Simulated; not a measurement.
# Zn2O2CaP2Mg, a composed functional: a self-consistent calculation at fixed positions

Program: an electronic-structure code (development build), plane waves with its own PAW datasets. The cell is a crystal's, with a point defect. It was generated, and needn't be a real material.

## Input

Lengths are in Å, energies in eV and positions fractional. Keys for the starting density, mixing and convergence are left out.

```yaml
crystal:
  lattice:
    - [2.837461, 4.666127, 0.057662]
    - [-2.819954, 4.656019, -0.062929]
    - [0.178558, -0.004503, 7.800162]
  atoms:
    - { symbol: Zn, position: [0.679077, 0.659805, 0.703833] }
    - { symbol: Zn, position: [0.356782, 0.328705, 0.302927] }
    - { symbol: O, position: [0.677992, 0.674835, 0.445035] }
    - { symbol: O, position: [0.328764, 0.31944, 0.544248] }
    - { symbol: Ca, position: [0.99364, 0.99001, 0.99399] }
    - { symbol: P, position: [0.659697, 0.65376, 0.253259] }
    - { symbol: P, position: [0.351467, 0.319234, 0.751996] }
    - { symbol: Mg, position: [0.949655, 0.935144, 0.496962] }
kpoints:
  mp_grid: { grid: [4, 4, 3], shift: [0.0, 0.5, 0.5] }
magnetization:
  spin_polarized: false
scf:
  occupations: { method: fermi_dirac }
  lower_state_search: "off"
hamiltonian:
  pseudopotentials: { kind: paw }
  xc:
    exchange: { pbe: { weight: 1.0, kappa: 0.965, mu: 0.2642 } }
    correlation: pbesol
total_charge: 1
basis:
  ecutwfc: 420
```

## Result

- Free energy: -13140.7184 eV per cell, -1642.5898 eV per atom (its zero depends on the PAW datasets)
- Energy extrapolated to zero smearing: -13140.6525 eV per cell
- Valence electrons: 65
- k-points at the start of the run: 24
- Spin: not polarised

Electrons near each atom are the smooth valence density's integral over a sphere (radii in Å: Zn 1.40, O 0.95, Ca 1.40, P 1.39, Mg 1.40). The spheres may overlap, only waves up to 11 Å⁻¹ are summed, and the values aren't ionic charges.

| Atom | Electrons |
|---|---|
| Zn 1 | 10.93 |
| Zn 2 | 11.11 |
| O 3 | 5.88 |
| O 4 | 5.76 |
| Ca 5 | 8.14 |
| P 6 | 5.46 |
| P 7 | 4.89 |
| Mg 8 | 8.54 |

Long-wave Fourier components of the smooth valence density, as its integral over the cell times exp(-iG·r), in electrons:

| h k l | d, Å | Re | Im |
|---|---|---|---|
| 0 0 1 | 7.795 | -18.3 | -0.05 |
| 1 0 0 | 4.842 | -4.11 | 4.34 |
| 0 1 0 | 4.826 | -3.31 | 3.00 |
| 1 1 0 | 4.661 | -5.14 | 6.86 |
| 1 0 1 | 4.183 | -1.17 | -0.52 |
| 0 1 -1 | 4.176 | 15.0 | -2.26 |
| 1 0 -1 | 4.046 | 15.0 | -3.99 |
| 0 1 1 | 4.034 | -1.51 | -2.05 |
| 1 1 -1 | 4.003 | 0.47 | -3.83 |
| 1 1 1 | 3.998 | 18.0 | -6.31 |
| 0 0 2 | 3.897 | 1.58 | 2.16 |
| 1 0 2 | 3.093 | 21.9 | 0.12 |
| 0 1 -2 | 3.091 | 14.0 | 2.49 |
| 1 1 -2 | 2.992 | 18.7 | 4.73 |

This state isn't known to be the ground state.
